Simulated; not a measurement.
# N2As2C6, PBE: a self-consistent calculation at fixed positions

Program: an electronic-structure code (development build), plane waves with its own PAW datasets. The cell is a known structure type with other elements put in, at an estimated volume. It was generated, and needn't be a real material.

## Input

Lengths are in Å, energies in eV and positions fractional. Keys for the starting density, mixing and convergence are left out.

```yaml
crystal:
  lattice:
    - [0.0, 4.854587, 0.0]
    - [4.854587, 0.0, 0.0]
    - [2.427294, 2.427294, -3.652715]
  atoms:
    - { symbol: "N", position: [0.0, 0.0, 0.0] }
    - { symbol: "N", position: [0.5, 0.5, 0.0] }
    - { symbol: As, position: [0.75, 0.25, 0.5] }
    - { symbol: As, position: [0.25, 0.75, 0.5] }
    - { symbol: C, position: [0.685, 0.185, 0.0] }
    - { symbol: C, position: [0.185, 0.315, 0.0] }
    - { symbol: C, position: [0.315, 0.815, 0.0] }
    - { symbol: C, position: [0.815, 0.685, 0.0] }
    - { symbol: C, position: [0.25, 0.25, 0.5] }
    - { symbol: C, position: [0.75, 0.75, 0.5] }
kpoints:
  mp_grid: { grid: [5, 5, 5], shift: [0.0, 0.0, 0.5] }
magnetization:
  spin_polarized: false
scf:
  occupations: { method: fermi_dirac }
  lower_state_search: "off"
hamiltonian:
  pseudopotentials: { kind: paw }
  xc: pbe
basis:
  ecutwfc: 420
```

## Result

- Free energy: -11954.8644 eV per cell, -1195.4864 eV per atom (its zero depends on the PAW datasets)
- Energy extrapolated to zero smearing: -11954.7900 eV per cell
- Valence electrons: 64
- k-points at the start of the run: 18
- Spin: not polarised

Electrons near each atom are the smooth valence density's integral over a sphere (radii in Å: N 1.02, As 1.40, C 1.06). The spheres may overlap, only waves up to 11 Å⁻¹ are summed, and the values aren't ionic charges.

| Atom | Electrons |
|---|---|
| N 1 | 4.91 |
| N 2 | 4.91 |
| As 3 | 14.23 |
| As 4 | 14.23 |
| C 5 | 3.56 |
| C 6 | 3.56 |
| C 7 | 3.56 |
| C 8 | 3.56 |
| C 9 | 3.49 |
| C 10 | 3.49 |

Long-wave Fourier components of the smooth valence density, as its integral over the cell times exp(-iG·r), in electrons:

| h k l | d, Å | Re | Im |
|---|---|---|---|
| 0 0 1 | 3.653 | -9.74 | 0.00 |
| 1 1 1 | 3.433 | -11.0 | 0.00 |
| 1 -1 0 | 3.433 | -11.0 | 0.00 |
| 1 1 0 | 2.502 | 18.1 | 0.00 |
| 1 1 2 | 2.502 | 18.1 | 0.00 |
| 1 -1 1 | 2.502 | 18.1 | 0.00 |
| 1 -1 -1 | 2.502 | 18.1 | 0.00 |
| 0 2 1 | 2.427 | 21.1 | 0.00 |
| 2 0 1 | 2.427 | 21.1 | 0.00 |
| 1 2 1 | 2.081 | 3.45 | 0.00 |
| 1 2 2 | 2.081 | 3.45 | 0.00 |
| 1 -2 0 | 2.081 | -3.45 | 0.00 |
| 1 -2 -1 | 2.081 | -3.45 | 0.00 |
| 2 1 1 | 2.081 | -3.45 | 0.00 |

This state isn't known to be the ground state.
